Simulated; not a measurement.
# Ir2Si6Y2, PBE: a self-consistent calculation at fixed positions

Program: an electronic-structure code (development build), plane waves with its own PAW datasets. The cell is a known structure type with other elements put in, at an estimated volume. It was generated, and needn't be a real material.

## Input

Lengths are in Å, energies in eV and positions fractional. Keys for the starting density, mixing and convergence are left out.

```yaml
crystal:
  lattice:
    - [-4.091276, 0.0, 0.0]
    - [0.0, -4.027, 0.0]
    - [0.0, 2.0135, 10.691393]
  atoms:
    - { symbol: Ir, position: [0.5, 0.6141, 0.2282] }
    - { symbol: Si, position: [0.0, 0.5621, 0.1242] }
    - { symbol: "Y", position: [0.0, 0.1664, 0.3328] }
    - { symbol: Si, position: [0.5, 0.0585, 0.117] }
    - { symbol: Si, position: [0.5, 0.2855, 0.571] }
    - { symbol: Ir, position: [0.5, 0.3935, 0.787] }
    - { symbol: Si, position: [0.5, 0.724, 0.448] }
    - { symbol: "Y", position: [0.0, 0.8275, 0.655] }
    - { symbol: Si, position: [0.0, 0.4457, 0.8914] }
    - { symbol: Si, position: [0.5, 0.9398, 0.8796] }
kpoints:
  mp_grid: { grid: [5, 5, 2], shift: [0.5, 0.5, 0.5] }
magnetization:
  spin_polarized: false
scf:
  occupations: { method: gaussian, width: 0.0251 }
  lower_state_search: "off"
hamiltonian:
  pseudopotentials: { kind: paw }
  xc: pbe
basis:
  ecutwfc: 420
```

## Result

- Free energy: -35389.4734 eV per cell, -3538.9473 eV per atom (its zero depends on the PAW datasets)
- Energy extrapolated to zero smearing: -35389.4722 eV per cell
- Valence electrons: 80
- k-points at the start of the run: 15
- Spin: not polarised

Electrons near each atom are the smooth valence density's integral over a sphere (radii in Å: Ir 1.40, Si 1.40, Y 1.40). The spheres may overlap, only waves up to 11 Å⁻¹ are summed, and the values aren't ionic charges.

| Atom | Electrons |
|---|---|
| Ir 1 | 16.58 |
| Si 2 | 3.72 |
| Y 3 | 8.94 |
| Si 4 | 3.65 |
| Si 5 | 3.72 |
| Ir 6 | 16.67 |
| Si 7 | 3.68 |
| Y 8 | 8.95 |
| Si 9 | 3.64 |
| Si 10 | 3.88 |

Long-wave Fourier components of the smooth valence density, as its integral over the cell times exp(-iG·r), in electrons:

| h k l | d, Å | Re | Im |
|---|---|---|---|
| 0 0 1 | 10.691 | -0.88 | -0.51 |
| 0 0 2 | 5.346 | -28.9 | 1.43 |
| 1 0 0 | 4.091 | -15.3 | 0.00 |
| 0 1 0 | 3.957 | -13.2 | 0.73 |
| 0 1 -1 | 3.957 | -13.2 | -0.73 |
| 1 0 1 | 3.821 | -8.15 | -0.44 |
| 1 0 -1 | 3.821 | -8.15 | 0.44 |
| 0 0 3 | 3.564 | -4.59 | 3.66 |
| 0 1 1 | 3.506 | 0.45 | -1.56 |
| 0 1 -2 | 3.506 | 0.43 | 1.56 |
| 1 0 2 | 3.249 | 13.1 | -2.15 |
| 1 0 -2 | 3.249 | 13.1 | 2.15 |
| 0 1 2 | 2.932 | 22.4 | -1.46 |
| 0 1 -3 | 2.932 | 22.4 | 1.45 |

This state isn't known to be the ground state.
